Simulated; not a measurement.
# Cl2Zr, PBE: a self-consistent calculation at fixed positions

Program: an electronic-structure code (development build), plane waves with its own PAW datasets. The cell is strained, with displaced atoms. It was generated, and needn't be a real material.

## Input

Lengths are in Å, energies in eV and positions fractional. Keys for the starting density, mixing and convergence are left out.

```yaml
crystal:
  lattice:
    - [3.320593, -0.044838, -0.051665]
    - [-1.699127, 2.85753, 0.094308]
    - [-1.771927, 1.118486, 6.354199]
  atoms:
    - { symbol: Cl, position: [0.497946, 0.595852, 0.325774] }
    - { symbol: Zr, position: [0.004876, 0.991307, 0.970528] }
    - { symbol: Cl, position: [0.207541, 0.74934, 0.739384] }
kpoints:
  mp_grid: { grid: [6, 6, 3], shift: [0.0, 0.0, 0.5] }
magnetization:
  spin_polarized: false
scf:
  occupations: { method: fermi_dirac }
  lower_state_search: "off"
hamiltonian:
  pseudopotentials: { kind: paw }
  xc: pbe
basis:
  ecutwfc: 420
```

## Result

- Free energy: -6346.2872 eV per cell, -2115.4291 eV per atom (its zero depends on the PAW datasets)
- Energy extrapolated to zero smearing: -6346.2829 eV per cell
- Valence electrons: 26
- k-points at the start of the run: 56
- Spin: not polarised

Electrons near each atom are the smooth valence density's integral over a sphere (radii in Å: Cl 1.28, Zr 1.40). The spheres may overlap, only waves up to 11 Å⁻¹ are summed, and the values aren't ionic charges.

| Atom | Electrons |
|---|---|
| Cl 1 | 6.18 |
| Zr 2 | 10.26 |
| Cl 3 | 6.51 |

Long-wave Fourier components of the smooth valence density, as its integral over the cell times exp(-iG·r), in electrons:

| h k l | d, Å | Re | Im |
|---|---|---|---|
| 0 0 1 | 6.298 | 6.59 | 2.39 |
| 0 0 2 | 3.149 | 0.02 | 5.05 |
| 1 -1 -1 | 2.885 | 1.82 | 3.17 |
| 1 0 0 | 2.799 | 3.08 | -3.16 |
| 0 1 0 | 2.781 | 2.79 | 5.09 |
| 0 1 1 | 2.749 | 4.75 | 2.46 |
| 1 -1 0 | 2.731 | 4.71 | 0.50 |
| 1 0 -1 | 2.714 | 3.50 | -4.31 |
| 1 -1 -2 | 2.527 | 6.75 | -4.41 |
| 1 0 1 | 2.426 | 7.73 | 3.69 |
| 0 1 -1 | 2.380 | 6.23 | -3.00 |
| 0 1 2 | 2.320 | 4.13 | -2.66 |
| 1 0 -2 | 2.268 | 4.49 | 2.17 |
| 1 -1 1 | 2.244 | 4.83 | -3.53 |

This state isn't known to be the ground state.
